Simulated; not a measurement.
# Cl6K2Mn, PBE +U: a self-consistent calculation at fixed positions

Program: an electronic-structure code (development build), plane waves with its own PAW datasets. The cell is strained, with displaced atoms. It was generated, and needn't be a real material.

## Input

Lengths are in Å, energies in eV and positions fractional. Keys for the starting density, mixing and convergence are left out.

```yaml
crystal:
  lattice:
    - [-0.002737, 4.75003, 4.729497]
    - [4.706677, 0.022315, 4.704445]
    - [4.696734, 4.715036, 0.032258]
  atoms:
    - { symbol: Cl, position: [0.750131, 0.241409, 0.240814] }
    - { symbol: Cl, position: [0.231711, 0.796369, 0.225152] }
    - { symbol: Cl, position: [0.246837, 0.759423, 0.73937] }
    - { symbol: Cl, position: [0.77375, 0.257371, 0.751149] }
    - { symbol: Cl, position: [0.228132, 0.241744, 0.770937] }
    - { symbol: Cl, position: [0.758716, 0.802224, 0.201032] }
    - { symbol: K, position: [0.256375, 0.246309, 0.260157] }
    - { symbol: K, position: [0.762659, 0.75511, 0.763372] }
    - { symbol: Mn, position: [0.985187, 0.001232, 0.023193] }
kpoints:
  mp_grid: { grid: [4, 4, 4], shift: [0.5, 0.0, 0.5] }
magnetization:
  spin_polarized: true
  magnetic_field: 26.54
scf:
  occupations: { method: fermi_dirac }
hamiltonian:
  pseudopotentials: { kind: paw }
  xc: pbe
  hubbard: { projectors: atomic, sites: [{ species: Mn, l: d, u_eff: 5.98 }] }
basis:
  ecutwfc: 420
```

## Result

- Free energy: -13459.0877 eV per cell, -1495.4542 eV per atom (its zero depends on the PAW datasets)
- Energy extrapolated to zero smearing: -13459.0810 eV per cell
- Valence electrons: 75
- k-points at the start of the run: 32
- Spin: collinear
- Total spin moment of the cell: about 3.0 μB

Electrons near each atom are the smooth valence density's integral over a sphere (radii in Å: Cl 1.28, K 1.40, Mn 1.40). The spheres may overlap, only waves up to 11 Å⁻¹ are summed, and the values aren't ionic charges. The spin moments are the program's own, from other spheres that don't overlap.

| Atom | Electrons | Spin moment, μB |
|---|---|---|
| Cl 1 | 6.29 | -0.07 |
| Cl 2 | 6.31 | -0.04 |
| Cl 3 | 6.18 | -0.12 |
| Cl 4 | 6.24 | -0.09 |
| Cl 5 | 6.25 | -0.07 |
| Cl 6 | 6.41 | -0.02 |
| K 7 | 7.82 | 0.00 |
| K 8 | 7.82 | 0.00 |
| Mn 9 | 15.22 | 3.03 |

Eigenvalues of the Hubbard occupation matrices (spin up; spin down):

- Mn 9 3d: 0.78 0.81 0.99 1.00 1.00; 0.10 0.13 0.14 0.43 0.51

Long-wave Fourier components of the smooth valence density, as the integral over the cell of the density times exp(-iG·r), in electrons:

| h k l | d, Å | Re | Im |
|---|---|---|---|
| 1 0 0 | 5.461 | 16.0 | 1.14 |
| 1 1 1 | 5.457 | 14.4 | -0.72 |
| 0 1 0 | 5.422 | 17.5 | -0.68 |
| 0 0 1 | 5.407 | 16.3 | -1.46 |
| 1 0 1 | 4.721 | 9.69 | 2.68 |
| 0 1 1 | 4.703 | 9.34 | -3.04 |
| 1 1 0 | 4.701 | 9.80 | 1.04 |
| 2 1 1 | 3.352 | 13.8 | -0.43 |
| 1 -1 0 | 3.336 | 13.8 | 0.62 |
| 1 1 2 | 3.327 | 13.3 | -4.71 |
| 1 2 1 | 3.327 | 13.6 | -3.88 |
| 1 0 -1 | 3.322 | 13.7 | 2.81 |
| 0 1 -1 | 3.311 | 14.8 | 5.29 |
| 2 0 1 | 2.856 | 7.22 | 0.46 |

This state isn't known to be the ground state.
